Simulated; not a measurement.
# C2H6, PBE: a self-consistent calculation at fixed positions

Program: an electronic-structure code (development build), plane waves with its own PAW datasets. The system is an isolated atom, molecule or cluster in a periodic box.

## Input

Lengths are in Å, energies in eV and positions fractional. Keys for the starting density, mixing and convergence are left out.

```yaml
crystal:
  lattice:
    - [12.572484, 0.0, 0.0]
    - [0.0, 12.403499, 0.0]
    - [0.0, 0.0, 12.014297]
  atoms:
    - { symbol: C, position: [0.452427454, 0.480681565, 0.484308517] }
    - { symbol: C, position: [0.556970958, 0.529281565, 0.508341741] }
    - { symbol: H, position: [0.45465188, 0.387471881, 0.492941913] }
    - { symbol: H, position: [0.442511212, 0.503724373, 0.400023975] }
    - { symbol: H, position: [0.382263906, 0.514254678, 0.519630349] }
    - { symbol: H, position: [0.564651407, 0.612528119, 0.486864925] }
    - { symbol: H, position: [0.551294028, 0.537478451, 0.599976025] }
    - { symbol: H, position: [0.617736094, 0.490309889, 0.476408384] }
kpoints:
  mp_grid: { grid: [1, 1, 1], shift: [0.0, 0.0, 0.0] }
magnetization:
  spin_polarized: false
scf:
  occupations: { method: fermi_dirac }
  lower_state_search: "off"
hamiltonian:
  pseudopotentials: { kind: paw }
  xc: pbe
basis:
  ecutwfc: 420
```

## Result

- Free energy: -597.9757 eV per cell, -74.7470 eV per atom (its zero depends on the PAW datasets)
- Energy extrapolated to zero smearing: -597.9757 eV per cell
- Valence electrons: 14
- k-points at the start of the run: 1
- Spin: not polarised

Electrons near each atom are the smooth valence density's integral over a sphere (radii in Å: C 1.06, H 0.66). The spheres may overlap, only waves up to 11 Å⁻¹ are summed, and the values aren't ionic charges.

| Atom | Electrons |
|---|---|
| C 1 | 4.70 |
| C 2 | 4.84 |
| H 3 | 0.80 |
| H 4 | 0.93 |
| H 5 | 0.91 |
| H 6 | 0.91 |
| H 7 | 0.86 |
| H 8 | 1.02 |

Long-wave Fourier components of the smooth valence density, as its integral over the cell times exp(-iG·r), in electrons:

| h k l | d, Å | Re | Im |
|---|---|---|---|
| 1 0 0 | 12.572 | -12.5 | 0.29 |
| 0 1 0 | 12.403 | -13.0 | 0.50 |
| 0 0 1 | 12.014 | -13.2 | -0.32 |
| 1 1 0 | 8.830 | 10.8 | -0.67 |
| 1 -1 0 | 8.830 | 12.4 | 0.18 |
| 1 0 1 | 8.686 | 11.3 | 0.00 |
| 1 0 -1 | 8.686 | 12.1 | -0.58 |
| 0 1 1 | 8.630 | 12.0 | -0.16 |
| 0 1 -1 | 8.630 | 12.4 | -0.74 |
| 1 1 1 | 7.115 | -9.56 | 0.34 |
| 1 1 -1 | 7.115 | -10.7 | 0.90 |
| 1 -1 1 | 7.115 | -11.4 | -0.39 |
| 1 -1 -1 | 7.115 | -11.8 | 0.12 |
| 2 0 0 | 6.286 | 8.55 | -0.45 |

This state isn't known to be the ground state.
